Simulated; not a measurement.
# H2Cr, a composed functional: a self-consistent calculation at fixed positions

Program: an electronic-structure code (development build), plane waves with its own PAW datasets. The cell is strained, with displaced atoms. It was generated, and needn't be a real material.

## Input

Lengths are in Å, energies in eV and positions fractional. Keys for the starting density, mixing and convergence are left out.

```yaml
crystal:
  lattice:
    - [-0.010709, 1.94118, 1.90443]
    - [1.969196, -0.029582, 1.923303]
    - [1.964967, 1.955824, -0.025353]
  atoms:
    - { symbol: H, position: [0.297235, 0.195255, 0.24678] }
    - { symbol: H, position: [0.658598, 0.713647, 0.803221] }
    - { symbol: Cr, position: [0.120434, 0.905721, 0.092387] }
kpoints:
  mp_grid: { grid: [8, 8, 8], shift: [0.5, 0.0, 0.5] }
magnetization:
  spin_polarized: false
scf:
  occupations: { method: fermi_dirac, width: 0.0708 }
  lower_state_search: "off"
hamiltonian:
  pseudopotentials: { kind: paw }
  xc: { exchange: r2scan, correlation: pbesol }
basis:
  ecutwfc: 500
```

## Result

- Free energy: -3415.9565 eV per cell, -1138.6522 eV per atom (its zero depends on the PAW datasets)
- Energy extrapolated to zero smearing: -3415.9441 eV per cell
- Valence electrons: 16
- k-points at the start of the run: 256
- Spin: not polarised

Electrons near each atom are the smooth valence density's integral over a sphere (radii in Å: H 0.66, Cr 1.40). The spheres may overlap, only waves up to 11 Å⁻¹ are summed, and the values aren't ionic charges.

| Atom | Electrons |
|---|---|
| H 1 | 0.94 |
| H 2 | 1.05 |
| Cr 3 | 14.79 |

Long-wave Fourier components of the smooth valence density, as the integral over the cell of the density times exp(-iG·r), in electrons:

| h k l | d, Å | Re | Im |
|---|---|---|---|
| 0 1 0 | 2.276 | 6.33 | 4.27 |
| 0 0 1 | 2.270 | 6.51 | -4.17 |
| 1 0 0 | 2.247 | 4.91 | -5.18 |
| 1 1 1 | 2.231 | 5.61 | -4.98 |
| 0 1 1 | 1.972 | 5.57 | -0.03 |
| 1 0 1 | 1.963 | 0.57 | -6.35 |
| 1 1 0 | 1.926 | 5.47 | -1.41 |
| 1 -1 0 | 1.397 | 1.38 | -3.88 |
| 0 1 -1 | 1.391 | 2.03 | 3.89 |
| 1 1 2 | 1.386 | 1.50 | -3.72 |
| 1 0 -1 | 1.380 | 4.18 | -0.50 |
| 1 2 1 | 1.376 | 4.22 | -0.28 |
| 2 1 1 | 1.359 | 0.68 | -3.56 |
| 1 -1 1 | 1.192 | -1.08 | -2.60 |

This state isn't known to be the ground state. Spin polarisation was switched off, and a magnetic state may lie much lower.
